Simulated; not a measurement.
# Ni2Ta, LDA +U: a self-consistent calculation at fixed positions

Program: an electronic-structure code (development build), plane waves with its own PAW datasets. The cell is strained, with displaced atoms. It was generated, and needn't be a real material.

## Input

Lengths are in Å, energies in eV and positions fractional. Keys for the starting density, mixing and convergence are left out.

```yaml
crystal:
  lattice:
    - [0.003981, 3.17017, 0.001861]
    - [3.183596, 0.003981, -0.001401]
    - [1.595551, 1.584734, -4.000491]
  atoms:
    - { symbol: Ni, position: [0.319772, 0.331198, 0.353777] }
    - { symbol: Ni, position: [0.652564, 0.664464, 0.680537] }
    - { symbol: Ta, position: [0.023867, 0.994509, 0.994565] }
kpoints:
  mp_grid: { grid: [6, 6, 5], shift: [0.5, 0.0, 0.5] }
magnetization:
  spin_polarized: false
scf:
  occupations: { method: fermi_dirac }
  lower_state_search: "off"
hamiltonian:
  pseudopotentials: { kind: paw }
  xc: lda
  hubbard:
    projectors: all-electron-ortho-atomic
    sites: [{ species: Ni, l: d, u_eff: 6.06 }]
basis:
  ecutwfc: 420
```

## Result

- Free energy: -21224.3359 eV per cell, -7074.7786 eV per atom (its zero depends on the PAW datasets)
- Energy extrapolated to zero smearing: -21224.3038 eV per cell
- Valence electrons: 49
- k-points at the start of the run: 90
- Spin: not polarised

Electrons near each atom are the smooth valence density's integral over a sphere (radii in Å: Ni 1.38, Ta 1.40). The spheres may overlap, only waves up to 11 Å⁻¹ are summed, and the values aren't ionic charges.

| Atom | Electrons |
|---|---|
| Ni 1 | 18.02 |
| Ni 2 | 18.10 |
| Ta 3 | 11.23 |

Eigenvalues of the Hubbard occupation matrices (for one spin):

- Ni 1 3d: 0.89 0.89 0.90 0.91 0.92
- Ni 2 3d: 0.88 0.89 0.90 0.91 0.91

Long-wave Fourier components of the smooth valence density, as the integral over the cell of the density times exp(-iG·r), in electrons:

| h k l | d, Å | Re | Im |
|---|---|---|---|
| 0 0 1 | 4.001 | -7.20 | 2.00 |
| 0 1 1 | 2.959 | -6.73 | 1.69 |
| 0 1 0 | 2.957 | -7.28 | 0.03 |
| 1 0 0 | 2.949 | -7.33 | -2.16 |
| 1 0 1 | 2.946 | -6.78 | -0.46 |
| 1 1 1 | 2.249 | 27.3 | -0.51 |
| 1 -1 0 | 2.244 | 27.1 | 0.92 |
| 0 1 2 | 2.045 | 24.5 | -3.94 |
| 0 1 -1 | 2.044 | 24.8 | 2.60 |
| 1 0 -1 | 2.042 | 24.5 | 3.50 |
| 1 0 2 | 2.040 | 24.7 | -3.04 |
| 0 0 2 | 2.000 | -6.18 | 2.36 |
| 1 1 0 | 1.961 | -6.92 | -1.42 |
| 1 1 2 | 1.960 | -7.68 | 1.12 |

This state isn't known to be the ground state. Spin polarisation was switched off, and a magnetic state may lie much lower.
